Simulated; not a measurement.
# FeF2, a composed functional: a self-consistent calculation at fixed positions

Program: an electronic-structure code (development build), plane waves with its own PAW datasets. The cell is a known structure type with other elements put in, then strained and with its atoms displaced. It was generated, and needn't be a real material.

## Input

Lengths are in Å, energies in eV and positions fractional. Keys for the starting density, mixing and convergence are left out.

```yaml
crystal:
  lattice:
    - [0.036152, 2.467097, 2.390531]
    - [2.46841, -0.03204, 2.458723]
    - [2.365044, 2.431923, 0.071326]
  atoms:
    - { symbol: Fe, position: [0.970296, 0.997547, 0.005329], spin: 4.0 }
    - { symbol: F, position: [0.229369, 0.298522, 0.260134], spin: 0.0 }
    - { symbol: F, position: [0.710507, 0.719416, 0.7582], spin: 0.0 }
kpoints:
  mp_grid: { grid: [4, 4, 4], shift: [0, 0, 0] }
magnetization:
  spin_polarized: true
scf:
  occupations: { method: methfessel_paxton, width: 0.0144 }
hamiltonian:
  pseudopotentials: { kind: paw }
  xc: { exchange: pbesol, correlation: pbesol, exx: { coeff: 0.308 } }
basis:
  ecutwfc: 420
```

## Result

The hybrid ran on the mesh above. Its free energy and density were then corrected to a 6×6×7 mesh, by adding the change that a PBEsol run showed between the two meshes.

- Free energy: -6066.3719 eV per cell, -2022.1240 eV per atom (its zero depends on the PAW datasets)
- Valence electrons: 30
- k-points at the start of the run: 36
- Spin: collinear
- Total spin moment of the cell: about 4.0 μB

Electrons near each atom are the smooth valence density's integral over a sphere (radii in Å: Fe 1.40, F 0.96). The spheres may overlap, only waves up to 11 Å⁻¹ are summed, and the values aren't ionic charges. The spin moments are the program's own, from other spheres that don't overlap.

| Atom | Electrons | Spin moment, μB |
|---|---|---|
| Fe 1 | 15.60 | 3.48 |
| F 2 | 6.85 | 0.10 |
| F 3 | 6.85 | 0.10 |

Long-wave Fourier components of the smooth valence density, as the integral over the cell of the density times exp(-iG·r), in electrons:

| h k l | d, Å | Re | Im |
|---|---|---|---|
| 0 1 0 | 2.870 | 8.44 | 0.32 |
| 1 1 1 | 2.821 | 14.1 | 2.08 |
| 1 0 0 | 2.761 | 10.0 | 1.89 |
| 0 0 1 | 2.708 | 10.6 | -0.35 |
| 1 0 1 | 2.465 | 0.43 | 0.28 |
| 0 1 1 | 2.395 | 0.62 | 0.88 |
| 1 1 0 | 2.386 | 0.58 | 0.77 |
| 1 -1 0 | 1.742 | 13.8 | 2.89 |
| 1 2 1 | 1.742 | 12.8 | 1.43 |
| 2 1 1 | 1.716 | 12.8 | 4.15 |
| 0 1 -1 | 1.712 | 13.7 | 0.36 |
| 1 1 2 | 1.694 | 13.3 | 1.08 |
| 1 0 -1 | 1.643 | 12.5 | 2.98 |
| 1 -1 1 | 1.497 | 7.11 | 1.04 |

This state isn't known to be the ground state. The atoms' spin moments are those before the correction to the finer mesh. A hybrid can settle in a wrong state on a partly filled d or f shell, so these values are doubtful.
